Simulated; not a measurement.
# NbKC3, PBE with spin-orbit coupling: a self-consistent calculation at fixed positions

Program: an electronic-structure code (development build), plane waves with its own PAW datasets. The cell is a known structure type with other elements put in, at an estimated volume. It was generated, and needn't be a real material.

## Input

Lengths are in Å, energies in eV and positions fractional. Keys for the starting density, mixing and convergence are left out.

```yaml
crystal:
  lattice:
    - [-2.83582164, 0.0, 2.84727036]
    - [0.0, -3.95332502, 0.0]
    - [2.83582164, 0.0, 2.84727036]
  atoms:
    - { symbol: Nb, position: [0.0, 0.0, 0.0], spin: 1, spin_axis: [0.70568, 0.0, 0.70853] }
    - { symbol: K, position: [0.517, 0.5, 0.517] }
    - { symbol: C, position: [0.021, 0.5, 0.021] }
    - { symbol: C, position: [0.031, 0.0, 0.539] }
    - { symbol: C, position: [0.539, 0.0, 0.031] }
kpoints:
  mp_grid: { grid: [5, 5, 5], shift: [0.0, 0.0, 0.0] }
magnetization:
  noncollinear: true
  spin_orbit: true
scf:
  occupations: { method: fermi_dirac }
hamiltonian:
  pseudopotentials: { kind: paw_fr }
  xc: pbe
basis:
  ecutwfc: 420
```

## Result

- Free energy: -6834.3651 eV per cell, -1366.8730 eV per atom (its zero depends on the PAW datasets)
- Energy extrapolated to zero smearing: -6834.3328 eV per cell
- Valence electrons: 34
- k-points at the start of the run: 65
- Spin: spinor wavefunctions, with every site's spin moment under 0.01 μB

Electrons near each atom are the smooth valence density's integral over a sphere (radii in Å: Nb 1.40, K 1.40, C 1.06). The spheres may overlap, only waves up to 11 Å⁻¹ are summed, and the values aren't ionic charges.

| Atom | Electrons |
|---|---|
| Nb 1 | 12.86 |
| K 2 | 8.05 |
| C 3 | 3.68 |
| C 4 | 3.70 |
| C 5 | 3.70 |

Long-wave Fourier components of the smooth valence density, as its integral over the cell times exp(-iG·r), in electrons:

| h k l | d, Å | Re | Im |
|---|---|---|---|
| 0 0 1 | 4.019 | 5.53 | 0.47 |
| 1 0 0 | 4.019 | 5.53 | 0.47 |
| 0 1 0 | 3.953 | 5.43 | 0.00 |
| 1 0 1 | 2.847 | 9.35 | 0.33 |
| 1 0 -1 | 2.836 | 9.08 | 0.00 |
| 0 1 1 | 2.818 | 9.04 | -0.09 |
| 0 1 -1 | 2.818 | 9.04 | 0.09 |
| 1 1 0 | 2.818 | 9.04 | -0.09 |
| 1 -1 0 | 2.818 | 9.04 | -0.09 |
| 1 1 1 | 2.310 | -3.18 | 2.60 |
| 1 -1 1 | 2.310 | -3.18 | 2.60 |
| 1 1 -1 | 2.304 | -3.61 | 0.00 |
| 1 -1 -1 | 2.304 | -3.61 | 0.00 |
| 0 0 2 | 2.009 | 9.92 | -2.02 |

This state isn't known to be the ground state.
